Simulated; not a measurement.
# Ga8Ca7N8, PBE: a self-consistent calculation at fixed positions

Program: an electronic-structure code (development build), plane waves with its own PAW datasets. The cell is a crystal's, with a point defect. It was generated, and needn't be a real material.

## Input

Lengths are in Å, energies in eV and positions fractional. Keys for the starting density, mixing and convergence are left out.

```yaml
crystal:
  lattice:
    - [6.954567, 3.636286, -0.066004]
    - [0.039012, 7.194548, -0.092629]
    - [-0.020842, -0.098052, 7.502084]
  atoms:
    - { symbol: Ga, position: [0.992928, 0.259242, 0.05614] }
    - { symbol: Ga, position: [0.00339, 0.759015, 0.088143] }
    - { symbol: Ga, position: [0.514125, 0.996662, 0.102447] }
    - { symbol: Ga, position: [0.52719, 0.492788, 0.074211] }
    - { symbol: Ga, position: [0.258943, 0.362533, 0.921689] }
    - { symbol: Ga, position: [0.241292, 0.911691, 0.955707] }
    - { symbol: Ga, position: [0.751746, 0.135816, 0.935195] }
    - { symbol: Ga, position: [0.75732, 0.594558, 0.90484] }
    - { symbol: Ca, position: [0.994572, 0.276339, 0.63032] }
    - { symbol: Ca, position: [0.992985, 0.761166, 0.621393] }
    - { symbol: Ca, position: [0.515148, 0.018774, 0.622607] }
    - { symbol: Ca, position: [0.503196, 0.503421, 0.640829] }
    - { symbol: Ca, position: [0.253209, 0.893084, 0.347934] }
    - { symbol: Ca, position: [0.7532, 0.124637, 0.349657] }
    - { symbol: Ca, position: [0.750155, 0.635817, 0.343292] }
    - { symbol: "N", position: [0.009345, 0.240794, 0.327185] }
    - { symbol: "N", position: [0.035863, 0.750267, 0.3298] }
    - { symbol: "N", position: [0.525736, 0.970918, 0.35851] }
    - { symbol: "N", position: [0.479503, 0.538489, 0.299261] }
    - { symbol: "N", position: [0.271233, 0.375926, 0.702189] }
    - { symbol: "N", position: [0.276016, 0.84764, 0.676874] }
    - { symbol: "N", position: [0.740111, 0.109913, 0.666832] }
    - { symbol: "N", position: [0.755961, 0.627224, 0.673858] }
kpoints:
  mp_grid: { grid: [3, 3, 3], shift: [0.5, 0.0, 0.0] }
magnetization:
  spin_polarized: false
scf:
  occupations: { method: fermi_dirac }
  lower_state_search: "off"
hamiltonian:
  pseudopotentials: { kind: paw }
  xc: pbe
basis:
  ecutwfc: 420
```

## Result

- Free energy: -46061.5425 eV per cell, -2002.6758 eV per atom (its zero depends on the PAW datasets)
- Energy extrapolated to zero smearing: -46061.4669 eV per cell
- Valence electrons: 214
- k-points at the start of the run: 14
- Spin: not polarised

Electrons near each atom are the smooth valence density's integral over a sphere (radii in Å: Ga 1.40, Ca 1.40, N 1.02). The spheres may overlap, only waves up to 11 Å⁻¹ are summed, and the values aren't ionic charges.

| Atom | Electrons |
|---|---|
| Ga 1 | 12.27 |
| Ga 2 | 12.33 |
| Ga 3 | 12.17 |
| Ga 4 | 12.71 |
| Ga 5 | 12.73 |
| Ga 6 | 12.06 |
| Ga 7 | 12.16 |
| Ga 8 | 12.62 |
| Ca 9 | 8.64 |
| Ca 10 | 8.66 |
| Ca 11 | 9.00 |
| Ca 12 | 8.66 |
| Ca 13 | 8.77 |
| Ca 14 | 8.67 |
| Ca 15 | 8.71 |
| N 16 | 4.71 |
| N 17 | 4.81 |
| N 18 | 4.90 |
| N 19 | 4.84 |
| N 20 | 4.93 |
| N 21 | 4.65 |
| N 22 | 4.80 |
| N 23 | 4.92 |

Long-wave Fourier components of the smooth valence density, as its integral over the cell times exp(-iG·r), in electrons:

| h k l | d, Å | Re | Im |
|---|---|---|---|
| 0 0 1 | 7.500 | 28.3 | 1.72 |
| 1 0 0 | 6.935 | -0.68 | 12.5 |
| 1 1 0 | 6.414 | 5.78 | -8.55 |
| 0 1 0 | 6.357 | 6.63 | 2.56 |
| 1 0 -1 | 5.106 | -1.75 | -4.62 |
| 1 0 1 | 5.078 | 5.61 | -4.19 |
| 1 1 -1 | 4.937 | 6.38 | 4.06 |
| 0 1 -1 | 4.899 | -15.5 | 1.26 |
| 1 1 1 | 4.814 | -2.56 | -8.87 |
| 0 1 1 | 4.801 | 4.65 | -20.8 |
| 2 1 0 | 3.909 | -3.23 | -4.78 |
| 1 -1 0 | 3.870 | -5.34 | -7.01 |
| 0 0 2 | 3.750 | 18.7 | -9.83 |
| 1 2 0 | 3.596 | -7.18 | 6.82 |

This state isn't known to be the ground state.
